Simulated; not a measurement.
# B4Ir8, LDA with spin-orbit coupling: a self-consistent calculation at fixed positions

Program: an electronic-structure code (development build), plane waves with its own PAW datasets. The cell is a known structure type with other elements put in, then strained and with its atoms displaced. It was generated, and needn't be a real material.

## Input

Lengths are in Å, energies in eV and positions fractional. Keys for the starting density, mixing and convergence are left out.

```yaml
crystal:
  lattice:
    - [0.008778, 4.343103, 3.287427]
    - [-0.008617, -4.401231, 3.36443]
    - [5.096615, 0.03911, -3.325805]
  atoms:
    - { symbol: B, position: [0.703267, 0.315743, 0.962389] }
    - { symbol: B, position: [0.341416, 0.721578, 0.029318] }
    - { symbol: B, position: [0.48618, 0.596954, 0.51211] }
    - { symbol: B, position: [0.050752, 0.966914, 0.468733] }
    - { symbol: Ir, position: [0.865116, 0.537086, 0.71781] }
    - { symbol: Ir, position: [0.816245, 0.127195, 0.268266] }
    - { symbol: Ir, position: [0.885551, 0.048311, 0.779073] }
    - { symbol: Ir, position: [0.270686, 0.116808, 0.211833] }
    - { symbol: Ir, position: [0.650721, 0.618301, 0.259552] }
    - { symbol: Ir, position: [0.375602, 0.37886, 0.746345] }
    - { symbol: Ir, position: [0.12469, 0.578444, 0.233078] }
    - { symbol: Ir, position: [0.358617, 0.904974, 0.774275] }
kpoints:
  mp_grid: { grid: [4, 4, 4], shift: [0.0, 0.0, 0.0] }
magnetization:
  noncollinear: true
  spin_orbit: true
scf:
  occupations: { method: fermi_dirac }
hamiltonian:
  pseudopotentials: { kind: paw_fr }
  xc: lda
basis:
  ecutwfc: 420
```

## Result

- Free energy: -94150.9006 eV per cell, -7845.9084 eV per atom (its zero depends on the PAW datasets)
- Energy extrapolated to zero smearing: -94150.7444 eV per cell
- Valence electrons: 148
- k-points at the start of the run: 36
- Spin: spinor wavefunctions, with every site's spin moment under 0.01 μB

Electrons near each atom are the smooth valence density's integral over a sphere (radii in Å: B 1.15, Ir 1.40). The spheres may overlap, only waves up to 11 Å⁻¹ are summed, and the values aren't ionic charges.

| Atom | Electrons |
|---|---|
| B 1 | 3.52 |
| B 2 | 3.26 |
| B 3 | 3.33 |
| B 4 | 3.36 |
| Ir 5 | 16.05 |
| Ir 6 | 16.14 |
| Ir 7 | 16.12 |
| Ir 8 | 16.07 |
| Ir 9 | 16.55 |
| Ir 10 | 16.44 |
| Ir 11 | 16.42 |
| Ir 12 | 16.34 |

Long-wave Fourier components of the smooth valence density, as its integral over the cell times exp(-iG·r), in electrons:

| h k l | d, Å | Re | Im |
|---|---|---|---|
| 0 0 1 | 5.097 | 3.83 | -0.24 |
| 0 1 -1 | 4.734 | 5.34 | -5.42 |
| 0 1 0 | 4.725 | -2.14 | -4.01 |
| 1 0 0 | 4.671 | 4.46 | -1.14 |
| 1 0 -1 | 4.662 | -3.15 | -1.84 |
| 1 -1 0 | 4.372 | 4.29 | -1.04 |
| 1 1 -1 | 3.325 | 2.02 | -2.72 |
| 1 -1 1 | 3.325 | 1.31 | -1.24 |
| 1 -1 -1 | 3.312 | -9.90 | 1.49 |
| 0 1 -2 | 2.869 | 1.52 | -4.58 |
| 0 1 1 | 2.864 | 4.76 | 0.68 |
| 1 0 1 | 2.856 | -0.58 | -8.57 |
| 1 0 -2 | 2.849 | 2.18 | 1.09 |
| 1 1 0 | 2.785 | 2.75 | -5.94 |

This state isn't known to be the ground state.
